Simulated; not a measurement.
# Ho2C2O6, LDA +U: a self-consistent calculation at fixed positions

Program: an electronic-structure code (development build), plane waves with its own PAW datasets. The cell is a known structure type with other elements put in, at an estimated volume. It was generated, and needn't be a real material.

## Input

Lengths are in Å, energies in eV and positions fractional. Keys for the starting density, mixing and convergence are left out.

```yaml
crystal:
  lattice:
    - [2.50870597, 4.34519955, 0.0]
    - [-2.50870597, 4.34519955, 0.0]
    - [0.0, -2.89680037, 5.71681428]
  atoms:
    - { symbol: Ho, position: [0.0, 0.0, 0.0], spin: 2.0 }
    - { symbol: Ho, position: [0.5, 0.5, 0.5], spin: -2.0 }
    - { symbol: C, position: [0.25, 0.25, 0.75] }
    - { symbol: C, position: [0.75, 0.75, 0.25] }
    - { symbol: O, position: [0.5096, 0.9904, 0.75] }
    - { symbol: O, position: [0.25, 0.5096, 0.75] }
    - { symbol: O, position: [0.9904, 0.25, 0.75] }
    - { symbol: O, position: [0.4904, 0.0096, 0.25] }
    - { symbol: O, position: [0.75, 0.4904, 0.25] }
    - { symbol: O, position: [0.0096, 0.75, 0.25] }
kpoints:
  mp_grid: { grid: [4, 4, 3], shift: [0.5, 0.5, 0.5] }
magnetization:
  spin_polarized: true
scf:
  occupations: { method: cold, width: 0.1642 }
hamiltonian:
  pseudopotentials: { kind: paw }
  xc: lda
  hubbard:
    projectors: all-electron-ortho-atomic
    sites:
      - { species: Ho, l: f, u_eff: 5.79 }
      - { species: O, l: p, u_eff: 0.0 }
    v: [{ species: [Ho, O], l: [f, p], v: 0.79, r_cut: 2.839 }]
basis:
  ecutwfc: 420
```

## Result

- Free energy: -26021.9582 eV per cell, -2602.1958 eV per atom (its zero depends on the PAW datasets)
- Energy extrapolated to zero smearing: -26021.9582 eV per cell
- Valence electrons: 86
- k-points at the start of the run: 24
- Spin: collinear
- Total spin moment of the cell: about 0.0 μB

Electrons near each atom are the smooth valence density's integral over a sphere (radii in Å: Ho 1.40, C 1.06, O 0.95). The spheres may overlap, only waves up to 11 Å⁻¹ are summed, and the values aren't ionic charges. The spin moments are the program's own, from other spheres that don't overlap.

| Atom | Electrons | Spin moment, μB |
|---|---|---|
| Ho 1 | 19.14 | 3.01 |
| Ho 2 | 19.14 | -3.01 |
| C 3 | 5.77 | 0.00 |
| C 4 | 5.77 | 0.00 |
| O 5 | 5.93 | 0.00 |
| O 6 | 5.93 | 0.00 |
| O 7 | 5.93 | 0.00 |
| O 8 | 5.93 | 0.00 |
| O 9 | 5.93 | 0.00 |
| O 10 | 5.93 | 0.00 |

Long-wave Fourier components of the smooth valence density, as its integral over the cell times exp(-iG·r), in electrons:

| h k l | d, Å | Re | Im |
|---|---|---|---|
| 0 1 -1 | 3.876 | 17.8 | 0.00 |
| 1 1 0 | 3.876 | 17.8 | 0.00 |
| 1 0 -1 | 3.876 | 17.8 | 0.00 |
| 0 1 1 | 3.052 | 39.8 | 0.00 |
| 1 0 1 | 3.052 | 39.8 | 0.00 |
| 1 1 -2 | 3.052 | 39.8 | 0.00 |
| 0 0 2 | 2.858 | -3.31 | 0.00 |
| 1 2 -1 | 2.509 | 18.5 | 0.00 |
| 1 -1 0 | 2.509 | 18.5 | 0.00 |
| 2 1 -1 | 2.509 | 18.5 | 0.00 |
| 1 2 0 | 2.297 | -15.2 | 0.00 |
| 1 2 -2 | 2.297 | 15.2 | 0.00 |
| 2 1 0 | 2.297 | 15.2 | 0.00 |
| 1 -1 1 | 2.297 | -15.2 | 0.00 |

This state isn't known to be the ground state. An open f shell has many self-consistent states, and a run often ends in a higher one.
